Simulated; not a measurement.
# BaYRh2O5, BLYP: a self-consistent calculation at fixed positions

Program: an electronic-structure code (development build), plane waves with its own PAW datasets. The cell is a known structure type with other elements put in, at an estimated volume. It was generated, and needn't be a real material.

## Input

Lengths are in Å, energies in eV and positions fractional. Keys for the starting density, mixing and convergence are left out.

```yaml
crystal:
  lattice:
    - [3.977413, 0.0, 0.0]
    - [0.0, 3.977413, 0.0]
    - [0.0, 0.0, 7.66656]
  atoms:
    - { symbol: Ba, position: [0.0, 0.0, 0.0] }
    - { symbol: "Y", position: [0.0, 0.0, 0.5] }
    - { symbol: Rh, position: [0.5, 0.5, 0.2593] }
    - { symbol: Rh, position: [0.5, 0.5, 0.7407] }
    - { symbol: O, position: [0.5, 0.5, 0.0] }
    - { symbol: O, position: [0.0, 0.5, 0.3122] }
    - { symbol: O, position: [0.5, 0.0, 0.3122] }
    - { symbol: O, position: [0.0, 0.5, 0.6878] }
    - { symbol: O, position: [0.5, 0.0, 0.6878] }
kpoints:
  mp_grid: { grid: [5, 5, 3], shift: [0.5, 0.5, 0.5] }
magnetization:
  spin_polarized: false
scf:
  occupations: { method: fermi_dirac }
  lower_state_search: "off"
hamiltonian:
  pseudopotentials: { kind: paw }
  xc: blyp
basis:
  ecutwfc: 420
```

## Result

- Free energy: -25515.0169 eV per cell, -2835.0019 eV per atom (its zero depends on the PAW datasets)
- Energy extrapolated to zero smearing: -25514.9404 eV per cell
- Valence electrons: 85
- k-points at the start of the run: 12
- Spin: not polarised

Electrons near each atom are the smooth valence density's integral over a sphere (radii in Å: Ba 1.40, Y 1.40, Rh 1.40, O 0.95). The spheres may overlap, only waves up to 11 Å⁻¹ are summed, and the values aren't ionic charges.

| Atom | Electrons |
|---|---|
| Ba 1 | 7.38 |
| Y 2 | 8.79 |
| Rh 3 | 16.65 |
| Rh 4 | 16.65 |
| O 5 | 5.71 |
| O 6 | 5.71 |
| O 7 | 5.71 |
| O 8 | 5.71 |
| O 9 | 5.71 |

Long-wave Fourier components of the smooth valence density, as its integral over the cell times exp(-iG·r), in electrons:

| h k l | d, Å | Re | Im |
|---|---|---|---|
| 0 0 1 | 7.667 | -6.14 | 0.00 |
| 0 1 0 | 3.977 | -18.7 | 0.00 |
| 1 0 0 | 3.977 | -18.7 | 0.00 |
| 0 0 2 | 3.833 | -22.6 | 0.00 |
| 0 1 1 | 3.531 | -5.28 | 0.00 |
| 0 1 -1 | 3.531 | -5.28 | 0.00 |
| 1 0 1 | 3.531 | -5.28 | 0.00 |
| 1 0 -1 | 3.531 | -5.28 | 0.00 |
| 1 1 0 | 2.812 | 15.1 | 0.00 |
| 1 -1 0 | 2.812 | 15.1 | 0.00 |
| 0 1 2 | 2.760 | 23.0 | 0.00 |
| 0 1 -2 | 2.760 | 23.0 | 0.00 |
| 1 0 2 | 2.760 | 23.0 | 0.00 |
| 1 0 -2 | 2.760 | 23.0 | 0.00 |

This state isn't known to be the ground state.
